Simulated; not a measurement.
# IrSn2, ωPBEh: a self-consistent calculation at fixed positions

Program: an electronic-structure code (development build), plane waves with its own PAW datasets. The cell is strained, with displaced atoms. It was generated, and needn't be a real material.

## Input

Lengths are in Å, energies in eV and positions fractional. Keys for the starting density, mixing and convergence are left out.

```yaml
crystal:
  lattice:
    - [-0.010039, 3.174203, 3.269802]
    - [3.146611, 0.034919, 3.224844]
    - [3.095819, 3.078453, 0.085711]
  atoms:
    - { symbol: Ir, position: [0.009962, 0.003103, 0.994407], spin: 1.0 }
    - { symbol: Sn, position: [0.268398, 0.240491, 0.241392] }
    - { symbol: Sn, position: [0.764599, 0.723541, 0.743248] }
kpoints:
  mp_grid: { grid: [3, 3, 3], shift: [0, 0, 0] }
magnetization:
  spin_polarized: true
scf:
  occupations: { method: fermi_dirac, width: 0.0199 }
hamiltonian:
  pseudopotentials: { kind: paw }
  xc: wpbeh
basis:
  ecutwfc: 420
```

## Result

The hybrid ran on the mesh above. Its free energy and density were then corrected to a 5×5×5 mesh, by adding the change that a PBE run showed between the two meshes.

- Free energy: -23977.4915 eV per cell, -7992.4972 eV per atom (its zero depends on the PAW datasets)
- Valence electrons: 45
- k-points at the start of the run: 14
- Spin: collinear
- Total spin moment of the cell: about 0.1 μB

Electrons near each atom are the smooth valence density's integral over a sphere (radii in Å: Ir 1.40, Sn 1.40). The spheres may overlap, only waves up to 11 Å⁻¹ are summed, and the values aren't ionic charges. The spin moments are the program's own, from other spheres that don't overlap.

| Atom | Electrons | Spin moment, μB |
|---|---|---|
| Ir 1 | 16.26 | 0.01 |
| Sn 2 | 12.38 | 0.01 |
| Sn 3 | 12.40 | 0.01 |

Long-wave Fourier components of the smooth valence density, as its integral over the cell times exp(-iG·r), in electrons:

| h k l | d, Å | Re | Im |
|---|---|---|---|
| 1 0 0 | 3.690 | 11.7 | -0.72 |
| 1 1 1 | 3.673 | 13.0 | -0.51 |
| 0 1 0 | 3.621 | 10.8 | -0.36 |
| 0 0 1 | 3.543 | 11.7 | 0.41 |
| 1 1 0 | 3.202 | -6.51 | -1.04 |
| 0 1 1 | 3.126 | -6.19 | -2.54 |
| 1 0 1 | 3.106 | -6.39 | 0.65 |
| 2 1 1 | 2.277 | 19.2 | -1.33 |
| 1 2 1 | 2.252 | 18.7 | 1.59 |
| 1 -1 0 | 2.226 | 18.4 | -2.85 |
| 1 0 -1 | 2.222 | 18.5 | -2.46 |
| 0 1 -1 | 2.185 | 18.2 | 0.40 |
| 1 1 2 | 2.182 | 18.2 | 1.16 |
| 2 2 1 | 1.948 | 4.01 | -0.78 |

This state isn't known to be the ground state.
